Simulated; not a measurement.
# Nb2O6Li2, a composed functional: a self-consistent calculation at fixed positions

Program: an electronic-structure code (development build), plane waves with its own PAW datasets. The cell matches entry 1541937 of the Crystallography Open Database, at 0.989 times its volume per atom.

## Input

Lengths are in Å, energies in eV and positions fractional. Keys for the starting density, mixing and convergence are left out.

```yaml
crystal:
  lattice:
    - [2.58250918, 1.4910118, 4.60551289]
    - [-2.58250918, 1.4910118, 4.60551289]
    - [0.0, -2.9820236, 4.60551289]
  atoms:
    - { symbol: Nb, position: [0.0, 0.0, 0.0] }
    - { symbol: Nb, position: [0.5, 0.5, 0.5] }
    - { symbol: O, position: [0.1173, 0.3455, 0.7337] }
    - { symbol: O, position: [0.7337, 0.1173, 0.3455] }
    - { symbol: O, position: [0.3455, 0.7337, 0.1173] }
    - { symbol: O, position: [0.2337, 0.8455, 0.6173] }
    - { symbol: O, position: [0.8455, 0.6173, 0.2337] }
    - { symbol: O, position: [0.6173, 0.2337, 0.8455] }
    - { symbol: Li, position: [0.2758, 0.2758, 0.2758] }
    - { symbol: Li, position: [0.7758, 0.7758, 0.7758] }
kpoints:
  mp_grid: { grid: [4, 4, 4], shift: [0.0, 0.0, 0.0] }
magnetization:
  spin_polarized: false
scf:
  occupations: { method: gaussian, width: 0.1243 }
  lower_state_search: "off"
hamiltonian:
  pseudopotentials: { kind: paw }
  xc: { exchange: slater, correlation: pbe }
basis:
  ecutwfc: 420
```

## Result

- Free energy: -12487.2297 eV per cell, -1248.7230 eV per atom (its zero depends on the PAW datasets)
- Energy extrapolated to zero smearing: -12487.2297 eV per cell
- Valence electrons: 68
- k-points at the start of the run: 13
- Spin: not polarised

Electrons near each atom are the smooth valence density's integral over a sphere (radii in Å: Nb 1.40, O 0.95, Li 1.40). The spheres may overlap, only waves up to 11 Å⁻¹ are summed, and the values aren't ionic charges.

| Atom | Electrons |
|---|---|
| Nb 1 | 12.51 |
| Nb 2 | 12.51 |
| O 3 | 5.74 |
| O 4 | 5.74 |
| O 5 | 5.74 |
| O 6 | 5.74 |
| O 7 | 5.74 |
| O 8 | 5.74 |
| Li 9 | 3.10 |
| Li 10 | 3.10 |

Long-wave Fourier components of the smooth valence density, as its integral over the cell times exp(-iG·r), in electrons:

| h k l | d, Å | Re | Im |
|---|---|---|---|
| 0 1 1 | 3.755 | 17.3 | 2.23 |
| 1 0 1 | 3.755 | 17.3 | 2.23 |
| 1 1 0 | 3.755 | 17.3 | 2.23 |
| 1 1 2 | 2.734 | 11.0 | -4.22 |
| 1 2 1 | 2.734 | 11.0 | -4.22 |
| 2 1 1 | 2.734 | 11.0 | -4.22 |
| 1 -1 0 | 2.583 | 3.58 | 0.00 |
| 0 1 -1 | 2.583 | 3.58 | 0.00 |
| 1 0 -1 | 2.583 | 3.58 | 0.00 |
| 2 2 2 | 2.303 | -8.99 | -10.7 |
| 0 2 1 | 2.252 | -15.1 | -5.33 |
| 2 0 1 | 2.252 | 15.1 | 5.33 |
| 0 1 2 | 2.252 | 15.1 | 5.33 |
| 1 0 2 | 2.252 | -15.1 | -5.33 |

This state isn't known to be the ground state.
